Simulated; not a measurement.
# Rh2BaB2, PBEsol: a self-consistent calculation at fixed positions

Program: an electronic-structure code (development build), plane waves with its own PAW datasets. The cell matches entry 7209430 of the Crystallography Open Database, at 0.983 times its volume per atom.

## Input

Lengths are in Å, energies in eV and positions fractional. Keys for the starting density, mixing and convergence are left out.

```yaml
crystal:
  lattice:
    - [0.0, 3.893215, 0.0]
    - [3.893215, 0.0, 0.0]
    - [1.946607, 1.946607, -5.593699]
  atoms:
    - { symbol: Rh, position: [0.75, 0.25, 0.5] }
    - { symbol: Rh, position: [0.25, 0.75, 0.5] }
    - { symbol: Ba, position: [0.0, 0.0, 0.0] }
    - { symbol: B, position: [0.319, 0.319, 0.362] }
    - { symbol: B, position: [0.681, 0.681, 0.638] }
kpoints:
  mp_grid: { grid: [5, 5, 3], shift: [0.5, 0.5, 0.0] }
magnetization:
  spin_polarized: false
scf:
  occupations: { method: gaussian, width: 0.0288 }
  lower_state_search: "off"
hamiltonian:
  pseudopotentials: { kind: paw }
  xc: pbesol
basis:
  ecutwfc: 420
```

## Result

- Free energy: -18847.8804 eV per cell, -3769.5761 eV per atom (its zero depends on the PAW datasets)
- Energy extrapolated to zero smearing: -18847.8800 eV per cell
- Valence electrons: 50
- k-points at the start of the run: 24
- Spin: not polarised

Electrons near each atom are the smooth valence density's integral over a sphere (radii in Å: Rh 1.40, Ba 1.40, B 1.15). The spheres may overlap, only waves up to 11 Å⁻¹ are summed, and the values aren't ionic charges.

| Atom | Electrons |
|---|---|
| Rh 1 | 16.76 |
| Rh 2 | 16.76 |
| Ba 3 | 7.40 |
| B 4 | 3.03 |
| B 5 | 3.03 |

Long-wave Fourier components of the smooth valence density, as its integral over the cell times exp(-iG·r), in electrons:

| h k l | d, Å | Re | Im |
|---|---|---|---|
| 0 0 1 | 5.594 | -25.6 | 0.00 |
| 0 1 0 | 3.677 | 3.22 | 0.00 |
| 0 1 1 | 3.677 | 3.22 | 0.00 |
| 1 0 0 | 3.677 | 3.22 | 0.00 |
| 1 0 1 | 3.677 | 3.22 | 0.00 |
| 0 0 2 | 2.797 | 22.4 | 0.00 |
| 1 1 1 | 2.753 | -14.6 | 0.00 |
| 1 -1 0 | 2.753 | -14.6 | 0.00 |
| 0 1 2 | 2.693 | 4.83 | 0.00 |
| 0 1 -1 | 2.693 | 4.83 | 0.00 |
| 1 0 2 | 2.693 | 4.83 | 0.00 |
| 1 0 -1 | 2.693 | 4.83 | 0.00 |
| 1 1 0 | 2.470 | 18.7 | 0.00 |
| 1 -1 1 | 2.470 | 18.7 | 0.00 |

This state isn't known to be the ground state.
